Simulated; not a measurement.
# Sr2F2I2S4, a composed functional: a self-consistent calculation at fixed positions

Program: an electronic-structure code (development build), plane waves with its own PAW datasets. The cell is a known structure type with other elements put in, then strained and with its atoms displaced. It was generated, and needn't be a real material.

## Input

Lengths are in Å, energies in eV and positions fractional. Keys for the starting density, mixing and convergence are left out.

```yaml
crystal:
  lattice:
    - [4.328035, -0.017207, -0.012807]
    - [-0.017207, 4.249007, 0.000312]
    - [-0.043372, 0.001056, 14.410499]
  atoms:
    - { symbol: Sr, position: [0.246228, 0.229418, 0.113701] }
    - { symbol: Sr, position: [0.832048, 0.701219, 0.898866] }
    - { symbol: F, position: [0.784986, 0.293199, 0.013157] }
    - { symbol: F, position: [0.251279, 0.740121, 0.003157] }
    - { symbol: I, position: [0.326123, 0.24239, 0.650118] }
    - { symbol: I, position: [0.757308, 0.750639, 0.354048] }
    - { symbol: S, position: [0.243241, 0.262135, 0.366711] }
    - { symbol: S, position: [0.798272, 0.822462, 0.604463] }
    - { symbol: S, position: [0.242613, 0.272863, 0.81988] }
    - { symbol: S, position: [0.748356, 0.726457, 0.186715] }
kpoints:
  mp_grid: { grid: [3, 3, 1], shift: [0, 0, 0] }
magnetization:
  spin_polarized: false
scf:
  occupations: { method: fermi_dirac }
hamiltonian:
  pseudopotentials: { kind: paw }
  xc:
    exchange: pbe
    correlation: pbe
    exx: { coeff: 0.187, omega: 0.137 }
basis:
  ecutwfc: 420
```

## Result

The hybrid ran on the mesh above. Its free energy and density were then corrected to a 4×4×2 mesh, by adding the change that a PBE run showed between the two meshes.

- Free energy: -27356.6540 eV per cell, -2735.6654 eV per atom (its zero depends on the PAW datasets)
- Valence electrons: 92
- k-points at the start of the run: 5
- Spin: not polarised

Electrons near each atom are the smooth valence density's integral over a sphere (radii in Å: Sr 1.40, F 0.96, I 1.40, S 1.32). The spheres may overlap, only waves up to 11 Å⁻¹ are summed, and the values aren't ionic charges.

| Atom | Electrons |
|---|---|
| Sr 1 | 7.94 |
| Sr 2 | 8.01 |
| F 3 | 6.73 |
| F 4 | 6.73 |
| I 5 | 14.86 |
| I 6 | 14.86 |
| S 7 | 4.99 |
| S 8 | 4.98 |
| S 9 | 5.27 |
| S 10 | 5.28 |

Long-wave Fourier components of the smooth valence density, as its integral over the cell times exp(-iG·r), in electrons:

| h k l | d, Å | Re | Im |
|---|---|---|---|
| 0 0 1 | 14.410 | 5.19 | -1.91 |
| 0 0 2 | 7.205 | 2.24 | -1.03 |
| 0 0 3 | 4.803 | 28.7 | -0.23 |
| 1 0 0 | 4.328 | 0.99 | 0.17 |
| 0 1 0 | 4.249 | -2.31 | -0.47 |
| 1 0 -1 | 4.152 | -7.88 | 0.56 |
| 1 0 1 | 4.138 | 19.8 | -4.71 |
| 0 1 1 | 4.076 | 8.89 | -0.02 |
| 0 1 -1 | 4.075 | -18.8 | -0.42 |
| 1 0 -2 | 3.720 | 22.6 | -5.62 |
| 1 0 2 | 3.700 | -14.9 | 8.85 |
| 0 1 2 | 3.660 | -23.5 | -1.66 |
| 0 1 -2 | 3.660 | 20.5 | 6.89 |
| 0 0 4 | 3.603 | -24.4 | -2.04 |

This state isn't known to be the ground state.
